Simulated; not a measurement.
# Zr2Ge2, a composed functional: a self-consistent calculation at fixed positions

Program: an electronic-structure code (development build), plane waves with its own PAW datasets. The cell is a known structure type with other elements put in, then strained and with its atoms displaced. It was generated, and needn't be a real material.

## Input

Lengths are in Å, energies in eV and positions fractional. Keys for the starting density, mixing and convergence are left out.

```yaml
crystal:
  lattice:
    - [3.760495, 0.005679, -0.041808]
    - [1.872767, -4.9818, -0.180652]
    - [0.04163, -0.120749, -3.835163]
  atoms:
    - { symbol: Zr, position: [0.605332, 0.728886, 0.773008] }
    - { symbol: Zr, position: [0.423808, 0.297944, 0.2675] }
    - { symbol: Ge, position: [0.918022, 0.200443, 0.745918] }
    - { symbol: Ge, position: [0.082912, 0.878946, 0.269577] }
kpoints:
  mp_grid: { grid: [3, 2, 3], shift: [0, 0, 0] }
magnetization:
  spin_polarized: false
scf:
  occupations: { method: fermi_dirac }
hamiltonian:
  pseudopotentials: { kind: paw }
  xc:
    exchange: pbe
    correlation: pbe
    exx: { coeff: 0.345, omega: 0.109 }
basis:
  ecutwfc: 420
```

## Result

The hybrid ran on the mesh above. Its free energy and density were then corrected to a 5×4×5 mesh, by adding the change that a PBE run showed between the two meshes.

- Free energy: -16969.1939 eV per cell, -4242.2985 eV per atom (its zero depends on the PAW datasets)
- Valence electrons: 52
- k-points at the start of the run: 10
- Spin: not polarised

Electrons near each atom are the smooth valence density's integral over a sphere (radii in Å: Zr 1.40, Ge 1.40). The spheres may overlap, only waves up to 11 Å⁻¹ are summed, and the values aren't ionic charges.

| Atom | Electrons |
|---|---|
| Zr 1 | 10.10 |
| Zr 2 | 10.17 |
| Ge 3 | 13.51 |
| Ge 4 | 13.46 |

Long-wave Fourier components of the smooth valence density, as its integral over the cell times exp(-iG·r), in electrons:

| h k l | d, Å | Re | Im |
|---|---|---|---|
| 0 1 0 | 4.977 | 8.44 | -2.82 |
| 0 0 1 | 3.829 | -1.38 | 0.03 |
| 1 0 0 | 3.522 | 6.52 | 1.02 |
| 1 1 0 | 3.513 | 13.2 | -3.77 |
| 0 1 1 | 3.132 | 3.43 | -2.18 |
| 0 1 -1 | 2.946 | -5.53 | 3.90 |
| 1 1 1 | 2.646 | 15.8 | -4.95 |
| 1 0 -1 | 2.594 | 12.6 | 0.51 |
| 1 0 1 | 2.590 | -15.0 | 1.66 |
| 1 1 -1 | 2.534 | -17.9 | 2.32 |
| 1 -1 0 | 2.493 | 6.97 | 0.10 |
| 0 2 0 | 2.489 | -14.7 | 4.99 |
| 1 2 0 | 2.483 | 9.69 | -2.85 |
| 0 2 1 | 2.150 | 15.1 | -8.32 |

This state isn't known to be the ground state.
